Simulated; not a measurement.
# Pb2Bi2Cl2O4, a composed functional: a self-consistent calculation at fixed positions

Program: an electronic-structure code (development build), plane waves with its own PAW datasets. The cell matches entry 9012425 of the Crystallography Open Database, at 1.024 times its volume per atom.

## Input

Lengths are in Å, energies in eV and positions fractional. Keys for the starting density, mixing and convergence are left out.

```yaml
crystal:
  lattice:
    - [-5.671809, 0.0, 0.0]
    - [0.0, -5.619395, 0.0]
    - [2.835905, 0.0, 6.261972]
  atoms:
    - { symbol: Pb, position: [0.385, 0.75, 0.77] }
    - { symbol: Pb, position: [0.615, 0.25, 0.23] }
    - { symbol: Bi, position: [0.09, 0.75, 0.18] }
    - { symbol: Bi, position: [0.91, 0.25, 0.82] }
    - { symbol: Cl, position: [0.75, 0.75, 0.5] }
    - { symbol: Cl, position: [0.25, 0.25, 0.5] }
    - { symbol: O, position: [0.75, 0.0, 0.0] }
    - { symbol: O, position: [0.25, 0.5, 0.0] }
    - { symbol: O, position: [0.25, 0.0, 0.0] }
    - { symbol: O, position: [0.75, 0.5, 0.0] }
kpoints:
  mp_grid: { grid: [4, 3, 3], shift: [0.0, 0.0, 0.0] }
magnetization:
  spin_polarized: false
scf:
  occupations: { method: fermi_dirac, width: 0.0725 }
  lower_state_search: "off"
hamiltonian:
  pseudopotentials: { kind: paw }
  xc: { exchange: r2scan, correlation: pbe }
basis:
  ecutwfc: 500
```

## Result

- Free energy: -53102.1325 eV per cell, -5310.2133 eV per atom (its zero depends on the PAW datasets)
- Energy extrapolated to zero smearing: -53102.1325 eV per cell
- Valence electrons: 96
- k-points at the start of the run: 14
- Spin: not polarised

Electrons near each atom are the smooth valence density's integral over a sphere (radii in Å: Pb 1.40, Bi 1.40, Cl 1.28, O 0.95). The spheres may overlap, only waves up to 11 Å⁻¹ are summed, and the values aren't ionic charges.

| Atom | Electrons |
|---|---|
| Pb 1 | 11.79 |
| Pb 2 | 11.79 |
| Bi 3 | 12.59 |
| Bi 4 | 12.59 |
| Cl 5 | 6.22 |
| Cl 6 | 6.22 |
| O 7 | 5.66 |
| O 8 | 5.66 |
| O 9 | 5.66 |
| O 10 | 5.66 |

Long-wave Fourier components of the smooth valence density, as its integral over the cell times exp(-iG·r), in electrons:

| h k l | d, Å | Re | Im |
|---|---|---|---|
| 0 0 1 | 6.262 | 24.1 | 0.00 |
| 1 0 0 | 5.167 | 3.12 | 0.00 |
| 1 0 -1 | 5.167 | 3.12 | 0.00 |
| 0 1 1 | 4.182 | -0.73 | 0.00 |
| 0 1 -1 | 4.182 | 0.73 | 0.00 |
| 1 1 0 | 3.803 | 13.2 | 0.00 |
| 1 1 -1 | 3.803 | -13.2 | 0.00 |
| 1 -1 0 | 3.803 | -13.2 | 0.00 |
| 1 -1 -1 | 3.803 | 13.2 | 0.00 |
| 1 0 -2 | 3.362 | 7.13 | 0.00 |
| 1 0 1 | 3.362 | 7.13 | 0.00 |
| 0 0 2 | 3.131 | 0.60 | 0.00 |
| 1 1 1 | 2.885 | 33.3 | 0.00 |
| 1 1 -2 | 2.885 | -33.3 | 0.00 |

This state isn't known to be the ground state.
